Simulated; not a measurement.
# Tl2O2Cl, PBE: a self-consistent calculation at fixed positions

Program: an electronic-structure code (development build), plane waves with its own PAW datasets. The cell is a known structure type with other elements put in, at an estimated volume. It was generated, and needn't be a real material.

## Input

Lengths are in Å, energies in eV and positions fractional. Keys for the starting density, mixing and convergence are left out.

```yaml
crystal:
  lattice:
    - [0.0, 3.885045, 0.0]
    - [3.885045, 0.0, 0.0]
    - [1.942522, 1.942522, -6.458515]
  atoms:
    - { symbol: Tl, position: [0.15, 0.15, 0.7] }
    - { symbol: Tl, position: [0.85, 0.85, 0.3] }
    - { symbol: O, position: [0.75, 0.25, 0.5] }
    - { symbol: O, position: [0.25, 0.75, 0.5] }
    - { symbol: Cl, position: [0.5, 0.5, 0.0] }
kpoints:
  mp_grid: { grid: [5, 5, 3], shift: [0.5, 0.5, 0.5] }
magnetization:
  spin_polarized: false
scf:
  occupations: { method: fermi_dirac, width: 0.0181 }
  lower_state_search: "off"
hamiltonian:
  pseudopotentials: { kind: paw }
  xc: pbe
basis:
  ecutwfc: 420
```

## Result

- Free energy: -25099.6047 eV per cell, -5019.9209 eV per atom (its zero depends on the PAW datasets)
- Energy extrapolated to zero smearing: -25099.6015 eV per cell
- Valence electrons: 45
- k-points at the start of the run: 24
- Spin: not polarised

Electrons near each atom are the smooth valence density's integral over a sphere (radii in Å: Tl 1.40, O 0.95, Cl 1.28). The spheres may overlap, only waves up to 11 Å⁻¹ are summed, and the values aren't ionic charges.

| Atom | Electrons |
|---|---|
| Tl 1 | 11.12 |
| Tl 2 | 11.12 |
| O 3 | 5.52 |
| O 4 | 5.52 |
| Cl 5 | 6.10 |

Long-wave Fourier components of the smooth valence density, as its integral over the cell times exp(-iG·r), in electrons:

| h k l | d, Å | Re | Im |
|---|---|---|---|
| 0 0 1 | 6.458 | -12.1 | 0.00 |
| 0 1 0 | 3.720 | 5.29 | 0.00 |
| 0 1 1 | 3.720 | 5.29 | 0.00 |
| 1 0 0 | 3.720 | 5.29 | 0.00 |
| 1 0 1 | 3.720 | 5.29 | 0.00 |
| 0 0 2 | 3.229 | 1.24 | 0.00 |
| 0 1 2 | 2.884 | -15.8 | 0.00 |
| 1 0 2 | 2.884 | -15.8 | 0.00 |
| 0 1 -1 | 2.884 | -15.8 | 0.00 |
| 1 0 -1 | 2.884 | -15.8 | 0.00 |
| 1 1 1 | 2.747 | 7.17 | 0.00 |
| 1 -1 0 | 2.747 | 7.17 | 0.00 |
| 1 1 0 | 2.528 | 6.94 | 0.00 |
| 1 1 2 | 2.528 | 6.94 | 0.00 |

This state isn't known to be the ground state.
